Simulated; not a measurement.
# Cl2Li2O4H8, a composed functional: a self-consistent calculation at fixed positions

Program: an electronic-structure code (development build), plane waves with its own PAW datasets. The cell is a known structure type with other elements put in, at an estimated volume. It was generated, and needn't be a real material.

## Input

Lengths are in Å, energies in eV and positions fractional. Keys for the starting density, mixing and convergence are left out.

```yaml
crystal:
  lattice:
    - [5.114107, 0.0, 0.0]
    - [2.504712, 5.906475, 0.0]
    - [1.053934, 2.896775, 5.763019]
  atoms:
    - { symbol: Cl, position: [0.25309, 0.13252, 0.22338] }
    - { symbol: Cl, position: [0.74691, 0.86748, 0.77662] }
    - { symbol: Li, position: [0.297, 0.406, 0.48] }
    - { symbol: Li, position: [0.703, 0.594, 0.52] }
    - { symbol: O, position: [0.985, 0.7067, 0.308] }
    - { symbol: O, position: [0.015, 0.2933, 0.692] }
    - { symbol: O, position: [0.606, 0.4825, 0.3072] }
    - { symbol: O, position: [0.394, 0.5175, 0.6928] }
    - { symbol: H, position: [0.979161, 0.710554, 0.167861] }
    - { symbol: H, position: [0.020839, 0.289446, 0.832139] }
    - { symbol: H, position: [0.071801, 0.81468, 0.287168] }
    - { symbol: H, position: [0.928199, 0.18532, 0.712832] }
    - { symbol: H, position: [0.564661, 0.62891, 0.172618] }
    - { symbol: H, position: [0.435339, 0.37109, 0.827382] }
    - { symbol: H, position: [0.72709, 0.363156, 0.263887] }
    - { symbol: H, position: [0.27291, 0.636844, 0.736113] }
kpoints:
  mp_grid: { grid: [4, 4, 3], shift: [0.0, 0.5, 0.0] }
magnetization:
  spin_polarized: false
scf:
  occupations: { method: fermi_dirac }
  lower_state_search: "off"
hamiltonian:
  pseudopotentials: { kind: paw }
  xc:
    exchange: { pbe: { weight: 1.0, kappa: 0.485, mu: 0.1137 } }
    correlation: { pbe: { weight: 1.0, beta: 0.0725 } }
basis:
  ecutwfc: 420
```

## Result

- Free energy: -4873.2011 eV per cell, -304.5751 eV per atom (its zero depends on the PAW datasets)
- Energy extrapolated to zero smearing: -4873.2011 eV per cell
- Valence electrons: 52
- k-points at the start of the run: 24
- Spin: not polarised

Electrons near each atom are the smooth valence density's integral over a sphere (radii in Å: Cl 1.28, Li 1.40, O 0.95, H 0.66). The spheres may overlap, only waves up to 11 Å⁻¹ are summed, and the values aren't ionic charges.

| Atom | Electrons |
|---|---|
| Cl 1 | 6.16 |
| Cl 2 | 6.16 |
| Li 3 | 3.77 |
| Li 4 | 3.77 |
| O 5 | 6.14 |
| O 6 | 6.14 |
| O 7 | 6.14 |
| O 8 | 6.14 |
| H 9 | 1.20 |
| H 10 | 1.20 |
| H 11 | 1.21 |
| H 12 | 1.21 |
| H 13 | 1.21 |
| H 14 | 1.21 |
| H 15 | 1.20 |
| H 16 | 1.20 |

Long-wave Fourier components of the smooth valence density, as its integral over the cell times exp(-iG·r), in electrons:

| h k l | d, Å | Re | Im |
|---|---|---|---|
| 0 0 1 | 5.763 | -9.95 | 0.00 |
| 0 1 0 | 5.277 | -12.0 | 0.00 |
| 0 1 1 | 5.236 | 12.0 | 0.00 |
| 1 0 0 | 4.706 | 1.90 | 0.00 |
| 1 1 0 | 4.387 | -1.96 | 0.00 |
| 1 1 1 | 4.280 | -4.15 | 0.00 |
| 1 0 -1 | 3.696 | 1.70 | 0.00 |
| 1 0 1 | 3.596 | -1.20 | 0.00 |
| 0 1 -1 | 3.235 | 4.62 | 0.00 |
| 0 1 2 | 3.206 | -3.82 | 0.00 |
| 1 2 1 | 3.105 | 1.46 | 0.00 |
| 1 -1 -1 | 3.034 | 17.9 | 0.00 |
| 1 1 -1 | 3.021 | -1.15 | 0.00 |
| 1 -1 0 | 3.013 | 13.2 | 0.00 |

This state isn't known to be the ground state.
